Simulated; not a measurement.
# Si2Ge2, PBE: a self-consistent calculation at fixed positions

Program: an electronic-structure code (development build), plane waves with its own PAW datasets. The cell is a known structure type with other elements put in, at an estimated volume. It was generated, and needn't be a real material. It carries a charge of +1 e.

## Input

Lengths are in Å, energies in eV and positions fractional. Keys for the starting density, mixing and convergence are left out.

```yaml
crystal:
  lattice:
    - [2.800476, 0.0, 0.0]
    - [0.0, 3.631585, 0.0]
    - [0.0, 0.0, 6.197182]
  atoms:
    - { symbol: Si, position: [0.0, 0.5, 0.449], spin: 0.25 }
    - { symbol: Si, position: [0.5, 0.0, 0.551], spin: 0.25 }
    - { symbol: Ge, position: [0.0, 0.0, 0.223], spin: 0.25 }
    - { symbol: Ge, position: [0.5, 0.5, 0.777], spin: 0.25 }
kpoints:
  mp_grid: { grid: [6, 5, 3], shift: [0.5, 0.5, 0.0] }
magnetization:
  spin_polarized: true
scf:
  occupations: { method: fermi_dirac, width: 0.0891 }
hamiltonian:
  pseudopotentials: { kind: paw }
  xc: pbe
basis:
  ecutwfc: 420
total_charge: 1.0
```

## Result

- Free energy: -9868.7607 eV per cell, -2467.1902 eV per atom (its zero depends on the PAW datasets)
- Energy extrapolated to zero smearing: -9868.7360 eV per cell
- Valence electrons: 35
- k-points at the start of the run: 18
- Spin: collinear, with every site's spin moment under 0.01 μB

Electrons near each atom are the smooth valence density's integral over a sphere (radii in Å: Si 1.40, Ge 1.40). The spheres may overlap, only waves up to 11 Å⁻¹ are summed, and the values aren't ionic charges.

| Atom | Electrons |
|---|---|
| Si 1 | 4.11 |
| Si 2 | 4.11 |
| Ge 3 | 13.10 |
| Ge 4 | 13.10 |

Long-wave Fourier components of the smooth valence density, as the integral over the cell of the density times exp(-iG·r), in electrons:

| h k l | d, Å | Re | Im |
|---|---|---|---|
| 0 0 1 | 6.197 | -1.38 | 0.00 |
| 0 1 1 | 3.133 | 0.00 | -18.7 |
| 0 1 -1 | 3.133 | 0.00 | 18.7 |
| 0 0 2 | 3.099 | -16.6 | 0.00 |
| 1 0 1 | 2.552 | 0.00 | -17.7 |
| 1 0 -1 | 2.552 | 0.00 | 17.7 |
| 0 1 2 | 2.357 | 0.00 | -5.79 |
| 0 1 -2 | 2.357 | 0.00 | 5.79 |
| 1 1 0 | 2.218 | 15.3 | 0.00 |
| 1 -1 0 | 2.218 | 15.3 | 0.00 |
| 1 1 1 | 2.088 | 2.76 | 0.00 |
| 1 1 -1 | 2.088 | 2.76 | 0.00 |
| 1 -1 1 | 2.088 | 2.76 | 0.00 |
| 1 -1 -1 | 2.088 | 2.76 | 0.00 |

This state isn't known to be the ground state.
